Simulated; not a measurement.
# Ge2Pt2Li2Ni, PBE: a self-consistent calculation at fixed positions

Program: an electronic-structure code (development build), plane waves with its own PAW datasets. The cell is a crystal's, with a point defect. It was generated, and needn't be a real material.

## Input

Lengths are in Å, energies in eV and positions fractional. Keys for the starting density, mixing and convergence are left out.

```yaml
crystal:
  lattice:
    - [4.546681, -0.086496, -0.034642]
    - [-2.348248, 3.981079, -0.092533]
    - [-0.044632, -0.163426, 5.513629]
  atoms:
    - { symbol: Ge, position: [0.339051, 0.683812, 0.7618] }
    - { symbol: Ge, position: [0.688739, 0.339927, 0.217355] }
    - { symbol: Pt, position: [0.373943, 0.720069, 0.271529] }
    - { symbol: Pt, position: [0.720903, 0.316778, 0.765576] }
    - { symbol: Li, position: [0.031433, 0.053361, 0.990429] }
    - { symbol: Li, position: [0.953691, 0.92526, 0.500973] }
    - { symbol: Ni, position: [0.474637, 0.488116, 0.524001] }
kpoints:
  mp_grid: { grid: [5, 5, 3], shift: [0.5, 0.5, 0.5] }
magnetization:
  spin_polarized: false
scf:
  occupations: { method: fermi_dirac }
  lower_state_search: "off"
hamiltonian:
  pseudopotentials: { kind: paw }
  xc: pbe
basis:
  ecutwfc: 420
```

## Result

- Free energy: -39882.7535 eV per cell, -5697.5362 eV per atom (its zero depends on the PAW datasets)
- Energy extrapolated to zero smearing: -39882.7129 eV per cell
- Valence electrons: 88
- k-points at the start of the run: 38
- Spin: not polarised

Electrons near each atom are the smooth valence density's integral over a sphere (radii in Å: Ge 1.40, Pt 1.40, Li 1.40, Ni 1.38). The spheres may overlap, only waves up to 11 Å⁻¹ are summed, and the values aren't ionic charges.

| Atom | Electrons |
|---|---|
| Ge 1 | 14.01 |
| Ge 2 | 13.22 |
| Pt 3 | 17.51 |
| Pt 4 | 17.34 |
| Li 5 | 2.78 |
| Li 6 | 3.31 |
| Ni 7 | 19.88 |

Long-wave Fourier components of the smooth valence density, as its integral over the cell times exp(-iG·r), in electrons:

| h k l | d, Å | Re | Im |
|---|---|---|---|
| 0 0 1 | 5.506 | -13.5 | 2.94 |
| 1 -1 0 | 4.002 | -11.8 | 4.84 |
| 0 1 0 | 3.931 | -29.4 | 0.86 |
| 1 0 0 | 3.869 | -32.3 | 2.27 |
| 0 1 -1 | 3.291 | 7.80 | -0.81 |
| 1 -1 1 | 3.259 | -16.1 | -4.21 |
| 1 0 -1 | 3.232 | 15.1 | 2.41 |
| 1 -1 -1 | 3.215 | -15.0 | -2.95 |
| 0 1 1 | 3.115 | 16.5 | -7.34 |
| 1 0 1 | 3.103 | 12.0 | 6.90 |
| 0 0 2 | 2.753 | -20.8 | -1.38 |
| 0 1 -2 | 2.319 | 8.38 | -5.98 |
| 1 -2 0 | 2.309 | 21.2 | -0.38 |
| 1 0 -2 | 2.291 | 2.46 | -6.30 |

This state isn't known to be the ground state.
